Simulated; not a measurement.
# H8Ba4, a composed functional: a self-consistent calculation at fixed positions

Program: an electronic-structure code (development build), plane waves with its own PAW datasets. The cell is strained, with displaced atoms. It was generated, and needn't be a real material.

## Input

Lengths are in Å, energies in eV and positions fractional. Keys for the starting density, mixing and convergence are left out.

```yaml
crystal:
  lattice:
    - [7.022781, 0.026593, -0.061071]
    - [0.016319, 4.336737, -0.04228]
    - [-0.070656, -0.079711, 7.879252]
  atoms:
    - { symbol: H, position: [0.013926, 0.265549, 0.162375] }
    - { symbol: H, position: [0.470848, 0.803039, 0.66869] }
    - { symbol: H, position: [0.570438, 0.267775, 0.330889] }
    - { symbol: H, position: [0.969761, 0.712491, 0.851766] }
    - { symbol: Ba, position: [0.25912, 0.227603, 0.909466] }
    - { symbol: Ba, position: [0.283057, 0.724956, 0.411334] }
    - { symbol: Ba, position: [0.76474, 0.305359, 0.601678] }
    - { symbol: Ba, position: [0.730788, 0.757527, 0.105851] }
    - { symbol: H, position: [0.604297, 0.261924, 0.913934] }
    - { symbol: H, position: [0.869638, 0.73239, 0.367611] }
    - { symbol: H, position: [0.152495, 0.253344, 0.577333] }
    - { symbol: H, position: [0.355508, 0.748855, 0.118308] }
kpoints:
  mp_grid: { grid: [3, 4, 3], shift: [0.0, 0.0, 0.5] }
magnetization:
  spin_polarized: false
scf:
  occupations: { method: cold, width: 0.0168 }
  lower_state_search: "off"
hamiltonian:
  pseudopotentials: { kind: paw }
  xc: { exchange: r2scan, correlation: pbesol }
basis:
  ecutwfc: 500
```

## Result

- Free energy: -24034.8503 eV per cell, -2002.9042 eV per atom (its zero depends on the PAW datasets)
- Energy extrapolated to zero smearing: -24034.8503 eV per cell
- Valence electrons: 48
- k-points at the start of the run: 19
- Spin: not polarised

Electrons near each atom are the smooth valence density's integral over a sphere (radii in Å: H 0.66, Ba 1.40). The spheres may overlap, only waves up to 11 Å⁻¹ are summed, and the values aren't ionic charges.

| Atom | Electrons |
|---|---|
| H 1 | 0.61 |
| H 2 | 0.63 |
| H 3 | 0.63 |
| H 4 | 0.61 |
| Ba 5 | 7.33 |
| Ba 6 | 7.35 |
| Ba 7 | 7.31 |
| Ba 8 | 7.36 |
| H 9 | 0.66 |
| H 10 | 0.66 |
| H 11 | 0.65 |
| H 12 | 0.67 |

Long-wave Fourier components of the smooth valence density, as its integral over the cell times exp(-iG·r), in electrons:

| h k l | d, Å | Re | Im |
|---|---|---|---|
| 0 0 1 | 7.877 | 0.07 | -0.66 |
| 1 0 0 | 7.022 | -2.29 | 0.20 |
| 1 0 -1 | 5.288 | -1.10 | -0.97 |
| 1 0 1 | 5.197 | 0.28 | 0.92 |
| 0 1 0 | 4.336 | -2.08 | 0.25 |
| 0 0 2 | 3.939 | 6.36 | -0.50 |
| 0 1 -1 | 3.831 | -7.63 | -0.44 |
| 0 1 1 | 3.767 | 12.3 | -0.53 |
| 1 1 0 | 3.701 | -0.84 | -3.05 |
| 1 -1 0 | 3.677 | -0.42 | -0.07 |
| 2 0 0 | 3.511 | -14.1 | 1.83 |
| 1 0 -2 | 3.461 | -13.1 | -1.15 |
| 1 0 2 | 3.410 | 11.9 | -2.43 |
| 1 1 -1 | 3.384 | -12.5 | 1.76 |

This state isn't known to be the ground state.
